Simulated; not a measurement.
# Rh3F9, PBE: a self-consistent calculation at fixed positions

Program: an electronic-structure code (development build), plane waves with its own PAW datasets. The cell is strained, with displaced atoms. It was generated, and needn't be a real material.

## Input

Lengths are in Å, energies in eV and positions fractional. Keys for the starting density, mixing and convergence are left out.

```yaml
crystal:
  lattice:
    - [2.50229, 4.274566, -0.032088]
    - [-2.482341, 4.263048, -0.008875]
    - [-0.032394, -0.033004, 6.692169]
  atoms:
    - { symbol: Rh, position: [0.011732, 0.980865, 0.998388] }
    - { symbol: Rh, position: [0.325697, 0.343378, 0.669335] }
    - { symbol: Rh, position: [0.675571, 0.663474, 0.332552] }
    - { symbol: F, position: [0.671812, 0.989939, 0.503187] }
    - { symbol: F, position: [0.338189, 0.657962, 0.504488] }
    - { symbol: F, position: [0.991402, 0.328265, 0.496258] }
    - { symbol: F, position: [0.174241, 0.674287, 0.169951] }
    - { symbol: F, position: [0.16384, 0.16714, 0.167022] }
    - { symbol: F, position: [0.665831, 0.168057, 0.170139] }
    - { symbol: F, position: [0.831099, 0.334926, 0.833127] }
    - { symbol: F, position: [0.337418, 0.832673, 0.82809] }
    - { symbol: F, position: [0.838404, 0.824997, 0.832968] }
kpoints:
  mp_grid: { grid: [4, 4, 3], shift: [0.5, 0.0, 0.5] }
magnetization:
  spin_polarized: false
scf:
  occupations: { method: gaussian, width: 0.0103 }
  lower_state_search: "off"
hamiltonian:
  pseudopotentials: { kind: paw }
  xc: pbe
basis:
  ecutwfc: 420
```

## Result

- Free energy: -26470.2082 eV per cell, -2205.8507 eV per atom (its zero depends on the PAW datasets)
- Energy extrapolated to zero smearing: -26470.2082 eV per cell
- Valence electrons: 114
- k-points at the start of the run: 24
- Spin: not polarised

Electrons near each atom are the smooth valence density's integral over a sphere (radii in Å: Rh 1.40, F 0.96). The spheres may overlap, only waves up to 11 Å⁻¹ are summed, and the values aren't ionic charges.

| Atom | Electrons |
|---|---|
| Rh 1 | 18.24 |
| Rh 2 | 15.89 |
| Rh 3 | 15.95 |
| F 4 | 6.66 |
| F 5 | 6.68 |
| F 6 | 6.67 |
| F 7 | 6.79 |
| F 8 | 6.73 |
| F 9 | 6.69 |
| F 10 | 6.70 |
| F 11 | 6.73 |
| F 12 | 6.76 |

Long-wave Fourier components of the smooth valence density, as the integral over the cell of the density times exp(-iG·r), in electrons:

| h k l | d, Å | Re | Im |
|---|---|---|---|
| 0 0 1 | 6.692 | -0.21 | 0.38 |
| 1 0 0 | 4.313 | 7.06 | -0.43 |
| 0 1 0 | 4.296 | 4.82 | 2.21 |
| 1 1 0 | 4.269 | 6.58 | 0.25 |
| 1 0 -1 | 3.647 | 10.4 | -1.23 |
| 0 1 1 | 3.620 | 29.2 | 0.39 |
| 1 1 -1 | 3.615 | 29.8 | 0.36 |
| 0 1 -1 | 3.610 | 12.7 | 1.71 |
| 1 0 1 | 3.604 | 29.7 | -1.57 |
| 1 1 1 | 3.583 | 11.1 | 0.44 |
| 0 0 2 | 3.346 | -1.31 | 0.13 |
| 1 0 -2 | 2.661 | 33.9 | -0.72 |
| 1 1 -2 | 2.646 | -9.90 | 1.14 |
| 0 1 2 | 2.644 | -8.97 | 0.71 |

This state isn't known to be the ground state.
